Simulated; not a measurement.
# Ag2As4Ce2, r2SCAN: a self-consistent calculation at fixed positions

Program: an electronic-structure code (development build), plane waves with its own PAW datasets. The cell is strained, with displaced atoms. It was generated, and needn't be a real material.

## Input

Lengths are in Å, energies in eV and positions fractional. Keys for the starting density, mixing and convergence are left out.

```yaml
crystal:
  lattice:
    - [4.132727, -0.020387, 0.074189]
    - [-0.020387, 4.184911, -0.030161]
    - [0.191511, -0.077859, 10.795625]
  atoms:
    - { symbol: Ag, position: [0.757802, 0.275455, 0.016124] }
    - { symbol: Ag, position: [0.201061, 0.797483, 0.036142] }
    - { symbol: As, position: [0.24013, 0.215984, 0.165262] }
    - { symbol: As, position: [0.763815, 0.690066, 0.828775] }
    - { symbol: Ce, position: [0.287123, 0.191457, 0.70241] }
    - { symbol: Ce, position: [0.713987, 0.690361, 0.261023] }
    - { symbol: As, position: [0.822452, 0.21779, 0.493894] }
    - { symbol: As, position: [0.254173, 0.72498, 0.500487] }
kpoints:
  mp_grid: { grid: [4, 4, 2], shift: [0.0, 0.5, 0.0] }
magnetization:
  spin_polarized: false
scf:
  occupations: { method: fermi_dirac }
  lower_state_search: standard
hamiltonian:
  pseudopotentials: { kind: paw }
  xc: r2scan
basis:
  ecutwfc: 500
```

## Result

- Free energy: -47850.8817 eV per cell, -5981.3602 eV per atom (its zero depends on the PAW datasets)
- Energy extrapolated to zero smearing: -47850.6896 eV per cell
- Valence electrons: 122
- k-points at the start of the run: 16
- Spin: not polarised

Electrons near each atom are the smooth valence density's integral over a sphere (radii in Å: Ag 1.40, As 1.40, Ce 1.40). The spheres may overlap, only waves up to 11 Å⁻¹ are summed, and the values aren't ionic charges.

| Atom | Electrons |
|---|---|
| Ag 1 | 18.17 |
| Ag 2 | 18.31 |
| As 3 | 14.47 |
| As 4 | 14.01 |
| Ce 5 | 9.23 |
| Ce 6 | 9.25 |
| As 7 | 13.97 |
| As 8 | 13.99 |

Long-wave Fourier components of the smooth valence density, as the integral over the cell of the density times exp(-iG·r), in electrons:

| h k l | d, Å | Re | Im |
|---|---|---|---|
| 0 0 1 | 10.790 | 17.4 | -6.66 |
| 0 0 2 | 5.395 | 28.0 | -13.8 |
| 0 1 0 | 4.184 | 0.63 | -0.97 |
| 1 0 0 | 4.131 | 8.89 | -0.50 |
| 0 1 -1 | 3.920 | 6.49 | 2.06 |
| 1 0 1 | 3.904 | -7.62 | 2.28 |
| 0 1 1 | 3.883 | -6.46 | -2.27 |
| 1 0 -1 | 3.813 | 11.0 | 4.16 |
| 0 0 3 | 3.596 | -14.4 | -13.5 |
| 1 0 2 | 3.337 | -15.7 | -1.86 |
| 0 1 -2 | 3.329 | 20.6 | 5.20 |
| 0 1 2 | 3.284 | -13.7 | -10.3 |
| 1 0 -2 | 3.225 | 35.0 | -0.07 |
| 1 -1 0 | 2.954 | -13.7 | -9.70 |

This state isn't known to be the ground state. Spin polarisation was switched off, and a magnetic state may lie much lower.
